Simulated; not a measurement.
# CsZn4As3, PBE: a self-consistent calculation at fixed positions

Program: an electronic-structure code (development build), plane waves with its own PAW datasets. The cell is strained, with displaced atoms. It was generated, and needn't be a real material.

## Input

Lengths are in Å, energies in eV and positions fractional. Keys for the starting density, mixing and convergence are left out.

```yaml
crystal:
  lattice:
    - [4.271346, -0.110115, -0.083287]
    - [-0.110115, 4.295189, 0.064357]
    - [-0.210685, 0.162798, 10.1643]
  atoms:
    - { symbol: Cs, position: [0.977848, 0.000517, 0.487636] }
    - { symbol: Zn, position: [0.00143, 0.534728, 0.158651] }
    - { symbol: Zn, position: [0.515517, 0.032363, 0.154736] }
    - { symbol: Zn, position: [0.97674, 0.517326, 0.834812] }
    - { symbol: Zn, position: [0.503665, 0.961927, 0.841193] }
    - { symbol: As, position: [0.45026, 0.478077, 0.277487] }
    - { symbol: As, position: [0.490374, 0.539264, 0.742315] }
    - { symbol: As, position: [0.012562, 0.965555, 0.996105] }
kpoints:
  mp_grid: { grid: [4, 4, 2], shift: [0.5, 0.5, 0.0] }
magnetization:
  spin_polarized: false
scf:
  occupations: { method: fermi_dirac }
  lower_state_search: "off"
hamiltonian:
  pseudopotentials: { kind: paw }
  xc: pbe
basis:
  ecutwfc: 420
```

## Result

- Free energy: -33516.2291 eV per cell, -4189.5286 eV per atom (its zero depends on the PAW datasets)
- Energy extrapolated to zero smearing: -33516.2274 eV per cell
- Valence electrons: 102
- k-points at the start of the run: 16
- Spin: not polarised

Electrons near each atom are the smooth valence density's integral over a sphere (radii in Å: Cs 1.40, Zn 1.40, As 1.40). The spheres may overlap, only waves up to 11 Å⁻¹ are summed, and the values aren't ionic charges.

| Atom | Electrons |
|---|---|
| Cs 1 | 6.70 |
| Zn 2 | 11.40 |
| Zn 3 | 11.26 |
| Zn 4 | 11.44 |
| Zn 5 | 11.54 |
| As 6 | 14.26 |
| As 7 | 14.51 |
| As 8 | 14.23 |

Long-wave Fourier components of the smooth valence density, as its integral over the cell times exp(-iG·r), in electrons:

| h k l | d, Å | Re | Im |
|---|---|---|---|
| 0 0 1 | 10.155 | 28.1 | 0.32 |
| 0 0 2 | 5.077 | -23.6 | 4.06 |
| 0 1 0 | 4.290 | -7.30 | 7.46 |
| 1 0 0 | 4.265 | -6.85 | -2.23 |
| 0 1 1 | 3.994 | 2.65 | 4.20 |
| 1 0 -1 | 3.988 | 12.7 | 1.23 |
| 0 1 -1 | 3.910 | 17.1 | 4.75 |
| 1 0 1 | 3.878 | 5.72 | -0.42 |
| 0 0 3 | 3.385 | -21.1 | -3.12 |
| 1 0 -2 | 3.330 | 33.2 | 4.04 |
| 0 1 2 | 3.325 | 33.6 | -1.99 |
| 0 1 -2 | 3.230 | 36.8 | 1.18 |
| 1 0 2 | 3.204 | 33.1 | 0.74 |
| 1 -1 0 | 3.104 | -0.25 | -0.23 |

This state isn't known to be the ground state.
